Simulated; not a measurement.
# Al2W2O8, a composed functional: a self-consistent calculation at fixed positions

Program: an electronic-structure code (development build), plane waves with its own PAW datasets. The cell is strained, with displaced atoms. It was generated, and needn't be a real material.

## Input

Lengths are in Å, energies in eV and positions fractional. Keys for the starting density, mixing and convergence are left out.

```yaml
crystal:
  lattice:
    - [4.546824, 2.887337, 0.025184]
    - [4.502151, -2.816322, 0.051468]
    - [0.142699, 0.022325, -4.504597]
  atoms:
    - { symbol: Al, position: [0.249382, 0.269965, 0.497352] }
    - { symbol: Al, position: [0.752719, 0.734688, 0.492894] }
    - { symbol: W, position: [0.778228, 0.22352, 0.988307] }
    - { symbol: W, position: [0.228035, 0.779652, 0.001345] }
    - { symbol: O, position: [0.395683, 0.905843, 0.675479] }
    - { symbol: O, position: [0.11333, 0.597406, 0.297878] }
    - { symbol: O, position: [0.586464, 0.116277, 0.27245] }
    - { symbol: O, position: [0.884429, 0.383037, 0.700599] }
    - { symbol: O, position: [0.11948, 0.126895, 0.206234] }
    - { symbol: O, position: [0.883518, 0.866382, 0.787383] }
    - { symbol: O, position: [0.407281, 0.398406, 0.808347] }
    - { symbol: O, position: [0.574931, 0.586086, 0.200205] }
kpoints:
  mp_grid: { grid: [4, 4, 4], shift: [0.5, 0.5, 0.0] }
magnetization:
  spin_polarized: false
scf:
  occupations: { method: fermi_dirac }
hamiltonian:
  pseudopotentials: { kind: paw }
  xc:
    exchange: { pbe: { weight: 1.0, kappa: 1.256, mu: 0.1203 } }
    correlation: pbe
basis:
  ecutwfc: 420
```

## Result

- Free energy: -26011.6497 eV per cell, -2167.6375 eV per atom (its zero depends on the PAW datasets)
- Energy extrapolated to zero smearing: -26011.6474 eV per cell
- Valence electrons: 82
- k-points at the start of the run: 32
- Spin: not polarised

Electrons near each atom are the smooth valence density's integral over a sphere (radii in Å: Al 1.40, W 1.40, O 0.95). The spheres may overlap, only waves up to 11 Å⁻¹ are summed, and the values aren't ionic charges.

| Atom | Electrons |
|---|---|
| Al 1 | 3.98 |
| Al 2 | 3.54 |
| W 3 | 13.97 |
| W 4 | 13.53 |
| O 5 | 5.81 |
| O 6 | 5.88 |
| O 7 | 5.84 |
| O 8 | 5.93 |
| O 9 | 5.88 |
| O 10 | 5.86 |
| O 11 | 5.82 |
| O 12 | 5.83 |

Long-wave Fourier components of the smooth valence density, as its integral over the cell times exp(-iG·r), in electrons:

| h k l | d, Å | Re | Im |
|---|---|---|---|
| 1 0 0 | 4.858 | 1.08 | -1.15 |
| 0 1 0 | 4.791 | 1.86 | -1.45 |
| 1 1 0 | 4.523 | 17.1 | -0.08 |
| 0 0 1 | 4.505 | 17.3 | 0.00 |
| 1 0 1 | 3.338 | -1.52 | 1.59 |
| 0 1 1 | 3.289 | 0.98 | -0.31 |
| 0 1 -1 | 3.275 | 2.88 | -1.65 |
| 1 0 -1 | 3.270 | 4.95 | -0.61 |
| 1 1 1 | 3.229 | 19.5 | 1.35 |
| 1 1 -1 | 3.156 | 18.6 | 0.91 |
| 1 -1 0 | 2.852 | -12.0 | -0.68 |
| 2 1 0 | 2.683 | -1.12 | 0.27 |
| 1 2 0 | 2.649 | -3.29 | -0.91 |
| 2 0 0 | 2.429 | -2.37 | 1.16 |

This state isn't known to be the ground state.
